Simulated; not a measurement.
# Nd2F2Cl2Br, r2SCAN: a self-consistent calculation at fixed positions

Program: an electronic-structure code (development build), plane waves with its own PAW datasets. The cell is a crystal's, with a point defect. It was generated, and needn't be a real material.

## Input

Lengths are in Å, energies in eV and positions fractional. Keys for the starting density, mixing and convergence are left out.

```yaml
crystal:
  lattice:
    - [4.38507, -0.002118, -0.018497]
    - [-0.002118, 4.452588, -0.0073]
    - [-0.031221, -0.012321, 7.505681]
  atoms:
    - { symbol: Nd, position: [0.03818, 0.508116, 0.163636] }
    - { symbol: Nd, position: [0.539325, 0.059261, 0.824077] }
    - { symbol: F, position: [0.979357, 0.956434, 0.002278] }
    - { symbol: F, position: [0.520651, 0.476878, 0.988767] }
    - { symbol: Cl, position: [0.003188, 0.479888, 0.657569] }
    - { symbol: Cl, position: [0.505038, 0.973891, 0.347743] }
    - { symbol: Br, position: [0.498276, 0.544807, 0.467173] }
kpoints:
  mp_grid: { grid: [4, 4, 3], shift: [0.5, 0.5, 0.5] }
magnetization:
  spin_polarized: false
scf:
  occupations: { method: gaussian, width: 0.0113 }
  lower_state_search: standard
hamiltonian:
  pseudopotentials: { kind: paw }
  xc: r2scan
basis:
  ecutwfc: 500
```

## Result

- Free energy: -21271.4959 eV per cell, -3038.7851 eV per atom (its zero depends on the PAW datasets)
- Energy extrapolated to zero smearing: -21271.4930 eV per cell
- Valence electrons: 63
- k-points at the start of the run: 24
- Spin: not polarised

Electrons near each atom are the smooth valence density's integral over a sphere (radii in Å: Nd 1.40, F 0.96, Cl 1.28, Br 1.40). The spheres may overlap, only waves up to 11 Å⁻¹ are summed, and the values aren't ionic charges.

| Atom | Electrons |
|---|---|
| Nd 1 | 11.50 |
| Nd 2 | 11.52 |
| F 3 | 6.75 |
| F 4 | 6.76 |
| Cl 5 | 6.29 |
| Cl 6 | 6.47 |
| Br 7 | 6.56 |

Long-wave Fourier components of the smooth valence density, as its integral over the cell times exp(-iG·r), in electrons:

| h k l | d, Å | Re | Im |
|---|---|---|---|
| 0 0 1 | 7.505 | 11.9 | -0.29 |
| 0 1 0 | 4.453 | -5.52 | -0.82 |
| 1 0 0 | 4.385 | -4.67 | 1.70 |
| 0 1 -1 | 3.835 | -1.71 | -8.51 |
| 0 1 1 | 3.824 | 7.36 | 5.37 |
| 1 0 -1 | 3.800 | 8.10 | 7.77 |
| 1 0 1 | 3.772 | 1.23 | -4.76 |
| 0 0 2 | 3.753 | 3.34 | 1.65 |
| 1 -1 0 | 3.126 | -7.21 | 0.20 |
| 1 1 0 | 3.123 | -6.02 | 6.71 |
| 1 1 -1 | 2.892 | 7.87 | 5.68 |
| 1 -1 -1 | 2.889 | 3.47 | -2.71 |
| 1 -1 1 | 2.882 | 7.68 | -3.96 |
| 1 1 1 | 2.875 | 4.11 | 6.20 |

This state isn't known to be the ground state.
